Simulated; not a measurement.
# Fe2Ti2O6, PBE +U: a self-consistent calculation at fixed positions

Program: an electronic-structure code (development build), plane waves with its own PAW datasets. The cell matches entry 9000908 of the Crystallography Open Database, at 0.969 times its volume per atom.

## Input

Lengths are in Å, energies in eV and positions fractional. Keys for the starting density, mixing and convergence are left out.

```yaml
crystal:
  lattice:
    - [2.53265618, 1.46223262, 4.67010873]
    - [-2.53265618, 1.46223262, 4.67010873]
    - [0.0, -2.92445535, 4.67010873]
  atoms:
    - { symbol: Fe, position: [0.3565, 0.3565, 0.3565], spin: 4.0 }
    - { symbol: Fe, position: [0.6435, 0.6435, 0.6435], spin: 4.0 }
    - { symbol: Ti, position: [0.14696, 0.14696, 0.14696], spin: 1.0 }
    - { symbol: Ti, position: [0.85304, 0.85304, 0.85304], spin: 1.0 }
    - { symbol: O, position: [0.56343, 0.95053, 0.22041] }
    - { symbol: O, position: [0.22041, 0.56343, 0.95053] }
    - { symbol: O, position: [0.95053, 0.22041, 0.56343] }
    - { symbol: O, position: [0.43657, 0.04947, 0.77959] }
    - { symbol: O, position: [0.77959, 0.43657, 0.04947] }
    - { symbol: O, position: [0.04947, 0.77959, 0.43657] }
kpoints:
  mp_grid: { grid: [4, 4, 4], shift: [0.0, 0.0, 0.0] }
magnetization:
  spin_polarized: true
scf:
  occupations: { method: fermi_dirac }
  lower_state_search: "off"
hamiltonian:
  pseudopotentials: { kind: paw }
  xc: pbe
  hubbard:
    projectors: all-electron-ortho-atomic
    sites:
      - { l: d, u: 2.63, j: 0.59, site: 0 }
      - { l: d, u: 2.63, j: 0.59, site: 1 }
      - { l: d, u: 6.55, j: 0.81, site: 2 }
      - { l: d, u: 6.55, j: 0.81, site: 3 }
basis:
  ecutwfc: 420
```

## Result

- Free energy: -17360.8545 eV per cell, -1736.0854 eV per atom (its zero depends on the PAW datasets)
- Energy extrapolated to zero smearing: -17360.8538 eV per cell
- Valence electrons: 92
- k-points at the start of the run: 36 (the crystal's symmetry wasn't imposed)
- Spin: collinear
- Total spin moment of the cell: about 8.0 μB

Electrons near each atom are the smooth valence density's integral over a sphere (radii in Å: Fe 1.40, Ti 1.40, O 0.95). The spheres may overlap, only waves up to 11 Å⁻¹ are summed, and the values aren't ionic charges. The spin moments are the program's own, from other spheres that don't overlap.

| Atom | Electrons | Spin moment, μB |
|---|---|---|
| Fe 1 | 15.46 | 3.35 |
| Fe 2 | 15.47 | 3.35 |
| Ti 3 | 12.06 | 0.07 |
| Ti 4 | 12.06 | 0.07 |
| O 5 | 5.80 | 0.05 |
| O 6 | 5.80 | 0.05 |
| O 7 | 5.80 | 0.06 |
| O 8 | 5.80 | 0.06 |
| O 9 | 5.80 | 0.07 |
| O 10 | 5.80 | 0.05 |

Long-wave Fourier components of the smooth valence density, as its integral over the cell times exp(-iG·r), in electrons:

| h k l | d, Å | Re | Im |
|---|---|---|---|
| 1 1 1 | 4.670 | 4.15 | 0.01 |
| 0 1 0 | 4.186 | -3.37 | 0.01 |
| 1 0 0 | 4.186 | -3.40 | -0.04 |
| 0 0 1 | 4.186 | -3.39 | 0.03 |
| 1 1 0 | 3.718 | -13.3 | 0.05 |
| 0 1 1 | 3.718 | -13.3 | -0.06 |
| 1 0 1 | 3.718 | -13.3 | 0.01 |
| 1 2 1 | 2.737 | -28.1 | 0.02 |
| 2 1 1 | 2.737 | -28.2 | -0.06 |
| 1 1 2 | 2.737 | -28.2 | 0.07 |
| 1 -1 0 | 2.533 | 21.2 | 0.00 |
| 0 1 -1 | 2.533 | 21.2 | 0.01 |
| 1 0 -1 | 2.533 | 21.3 | 0.01 |
| 2 2 1 | 2.361 | 1.69 | 0.09 |

This state isn't known to be the ground state.
